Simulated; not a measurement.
# N2Mn2Ir2, r2SCAN0: a self-consistent calculation at fixed positions

Program: an electronic-structure code (development build), plane waves with its own PAW datasets. The cell is a known structure type with other elements put in, at an estimated volume. It was generated, and needn't be a real material.

## Input

Lengths are in Å, energies in eV and positions fractional. Keys for the starting density, mixing and convergence are left out.

```yaml
crystal:
  lattice:
    - [3.316423, 0.0, 0.0]
    - [0.0, 3.316423, 0.0]
    - [0.0, 0.0, 6.078099]
  atoms:
    - { symbol: "N", position: [0.0, 0.5, 0.1884] }
    - { symbol: "N", position: [0.5, 0.0, 0.8116] }
    - { symbol: Mn, position: [0.0, 0.0, 0.0] }
    - { symbol: Mn, position: [0.5, 0.5, 0.0] }
    - { symbol: Ir, position: [0.0, 0.5, 0.6434] }
    - { symbol: Ir, position: [0.5, 0.0, 0.3566] }
kpoints:
  mp_grid: { grid: [4, 4, 2], shift: [0, 0, 0] }
magnetization:
  spin_polarized: false
scf:
  occupations: { method: methfessel_paxton, width: 0.0261 }
hamiltonian:
  pseudopotentials: { kind: paw }
  xc: r2scan0
basis:
  ecutwfc: 500
```

## Result

The hybrid ran on the mesh above. Its free energy and density were then corrected to a 5×5×3 mesh, by adding the change that an r2SCAN run showed between the two meshes.

- Free energy: -32451.6560 eV per cell, -5408.6093 eV per atom (its zero depends on the PAW datasets)
- Valence electrons: 74
- k-points at the start of the run: 12
- Spin: not polarised

Electrons near each atom are the smooth valence density's integral over a sphere (radii in Å: N 1.02, Mn 1.40, Ir 1.40). The spheres may overlap, only waves up to 11 Å⁻¹ are summed, and the values aren't ionic charges.

| Atom | Electrons |
|---|---|
| N 1 | 4.85 |
| N 2 | 4.85 |
| Mn 3 | 15.75 |
| Mn 4 | 15.75 |
| Ir 5 | 15.73 |
| Ir 6 | 15.73 |

Long-wave Fourier components of the smooth valence density, as its integral over the cell times exp(-iG·r), in electrons:

| h k l | d, Å | Re | Im |
|---|---|---|---|
| 0 0 1 | 6.078 | 12.1 | 0.00 |
| 0 0 2 | 3.039 | 11.6 | 0.00 |
| 0 1 1 | 2.911 | 0.00 | -9.16 |
| 0 1 -1 | 2.911 | 0.00 | 9.16 |
| 1 0 1 | 2.911 | 0.00 | 9.16 |
| 1 0 -1 | 2.911 | 0.00 | -9.16 |
| 1 1 0 | 2.345 | -2.55 | 0.00 |
| 1 -1 0 | 2.345 | -2.55 | 0.00 |
| 0 1 2 | 2.241 | 0.00 | 16.8 |
| 0 1 -2 | 2.241 | 0.00 | -16.8 |
| 1 0 2 | 2.241 | 0.00 | -16.8 |
| 1 0 -2 | 2.241 | 0.00 | 16.8 |
| 1 1 1 | 2.188 | 22.7 | 0.00 |
| 1 1 -1 | 2.188 | 22.7 | 0.00 |

This state isn't known to be the ground state.
